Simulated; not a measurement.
# Si2Mo10B4, a composed functional: a self-consistent calculation at fixed positions

Program: an electronic-structure code (development build), plane waves with its own PAW datasets. The cell is strained, with displaced atoms. It was generated, and needn't be a real material.

## Input

Lengths are in Å, energies in eV and positions fractional. Keys for the starting density, mixing and convergence are left out.

```yaml
crystal:
  lattice:
    - [-0.019587, 6.129949, -0.026543]
    - [6.079858, -0.019587, 0.014746]
    - [3.016609, 3.07953, -5.610332]
  atoms:
    - { symbol: Si, position: [0.246717, 0.231284, 0.53] }
    - { symbol: Si, position: [0.729709, 0.698357, 0.536608] }
    - { symbol: Mo, position: [0.80406, 0.293973, 0.718814] }
    - { symbol: Mo, position: [0.329253, 0.480598, 0.676309] }
    - { symbol: Mo, position: [0.468046, 0.986894, 0.706631] }
    - { symbol: Mo, position: [0.000111, 0.786772, 0.741902] }
    - { symbol: Mo, position: [0.694628, 0.510818, 0.280287] }
    - { symbol: Mo, position: [0.162461, 0.699406, 0.289188] }
    - { symbol: Mo, position: [0.057078, 0.182666, 0.287957] }
    - { symbol: Mo, position: [0.49687, 0.023234, 0.285931] }
    - { symbol: Mo, position: [0.993881, 0.998437, 0.988389] }
    - { symbol: Mo, position: [0.487689, 0.509054, 0.009169] }
    - { symbol: B, position: [0.916263, 0.3911, 0.993535] }
    - { symbol: B, position: [0.361214, 0.120635, 0.022607] }
    - { symbol: B, position: [0.143954, 0.633243, 0.009851] }
    - { symbol: B, position: [0.607583, 0.882743, 0.980891] }
kpoints:
  mp_grid: { grid: [4, 4, 3], shift: [0.0, 0.5, 0.5] }
magnetization:
  spin_polarized: false
scf:
  occupations: { method: fermi_dirac }
  lower_state_search: "off"
hamiltonian:
  pseudopotentials: { kind: paw }
  xc: { exchange: { rpw86: 0.25, slater: 0.75 }, correlation: pbe }
basis:
  ecutwfc: 420
```

## Result

- Free energy: -50281.8465 eV per cell, -3142.6154 eV per atom (its zero depends on the PAW datasets)
- Energy extrapolated to zero smearing: -50281.6676 eV per cell
- Valence electrons: 160
- k-points at the start of the run: 24
- Spin: not polarised

Electrons near each atom are the smooth valence density's integral over a sphere (radii in Å: Si 1.40, Mo 1.40, B 1.15). The spheres may overlap, only waves up to 11 Å⁻¹ are summed, and the values aren't ionic charges.

| Atom | Electrons |
|---|---|
| Si 1 | 4.40 |
| Si 2 | 4.07 |
| Mo 3 | 12.85 |
| Mo 4 | 12.97 |
| Mo 5 | 12.90 |
| Mo 6 | 12.95 |
| Mo 7 | 12.81 |
| Mo 8 | 12.88 |
| Mo 9 | 12.80 |
| Mo 10 | 12.76 |
| Mo 11 | 13.01 |
| Mo 12 | 13.02 |
| B 13 | 2.91 |
| B 14 | 3.05 |
| B 15 | 3.10 |
| B 16 | 2.95 |

Long-wave Fourier components of the smooth valence density, as its integral over the cell times exp(-iG·r), in electrons:

| h k l | d, Å | Re | Im |
|---|---|---|---|
| 0 0 1 | 5.604 | 5.61 | 0.56 |
| 1 0 1 | 5.398 | 0.72 | 2.64 |
| 1 0 0 | 5.359 | -0.20 | -6.30 |
| 0 1 0 | 5.355 | 0.07 | 0.09 |
| 0 1 1 | 5.333 | 1.68 | 3.93 |
| 1 -1 0 | 4.330 | -0.37 | -6.99 |
| 1 1 1 | 4.303 | -1.04 | 4.77 |
| 1 -1 1 | 3.442 | 11.7 | -1.91 |
| 1 1 2 | 3.417 | 15.6 | 2.01 |
| 1 -1 -1 | 3.411 | 17.5 | 2.95 |
| 1 1 0 | 3.409 | 15.0 | -0.69 |
| 1 0 2 | 3.203 | -4.82 | 7.98 |
| 0 1 -1 | 3.190 | 2.15 | 1.63 |
| 1 0 -1 | 3.178 | 4.99 | 2.40 |

This state isn't known to be the ground state.
